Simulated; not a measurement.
# GaP, PBE: a self-consistent calculation at fixed positions

Program: an electronic-structure code (development build), plane waves with its own PAW datasets. The cell is a known structure type with other elements put in, then strained and with its atoms displaced. It was generated, and needn't be a real material.

## Input

Lengths are in Å, energies in eV and positions fractional. Keys for the starting density, mixing and convergence are left out.

```yaml
crystal:
  lattice:
    - [0.048457, 2.694527, 2.748792]
    - [2.79652, -0.032701, 2.82995]
    - [2.76099, 2.740155, 0.002829]
  atoms:
    - { symbol: Ga, position: [0.01413, 0.994642, 0.996685] }
    - { symbol: P, position: [0.245151, 0.251593, 0.251703] }
kpoints:
  mp_grid: { grid: [6, 6, 6], shift: [0.0, 0.0, 0.0] }
magnetization:
  spin_polarized: false
scf:
  occupations: { method: fermi_dirac }
  lower_state_search: "off"
hamiltonian:
  pseudopotentials: { kind: paw }
  xc: pbe
basis:
  ecutwfc: 420
```

## Result

- Free energy: -4539.5216 eV per cell, -2269.7608 eV per atom (its zero depends on the PAW datasets)
- Energy extrapolated to zero smearing: -4539.5216 eV per cell
- Valence electrons: 18
- k-points at the start of the run: 112
- Spin: not polarised

Electrons near each atom are the smooth valence density's integral over a sphere (radii in Å: Ga 1.40, P 1.39). The spheres may overlap, only waves up to 11 Å⁻¹ are summed, and the values aren't ionic charges.

| Atom | Electrons |
|---|---|
| Ga 1 | 12.21 |
| P 2 | 4.62 |

Long-wave Fourier components of the smooth valence density, as its integral over the cell times exp(-iG·r), in electrons:

| h k l | d, Å | Re | Im |
|---|---|---|---|
| 0 1 0 | 3.242 | 9.42 | -1.82 |
| 1 1 1 | 3.191 | 9.34 | 1.75 |
| 0 0 1 | 3.188 | 9.34 | -1.87 |
| 1 0 0 | 3.118 | 9.27 | -2.78 |
| 1 1 0 | 2.786 | 7.17 | -0.51 |
| 0 1 1 | 2.754 | 7.17 | 0.49 |
| 1 0 1 | 2.733 | 7.16 | -0.60 |
| 1 2 1 | 1.989 | 7.19 | -0.01 |
| 0 1 -1 | 1.979 | 7.15 | 0.09 |
| 1 1 2 | 1.945 | 7.00 | -0.09 |
| 1 -1 0 | 1.935 | 6.92 | -0.82 |
| 1 0 -1 | 1.929 | 6.91 | -0.73 |
| 2 1 1 | 1.924 | 6.87 | -0.82 |
| 1 2 0 | 1.702 | 6.00 | -0.23 |

This state isn't known to be the ground state.
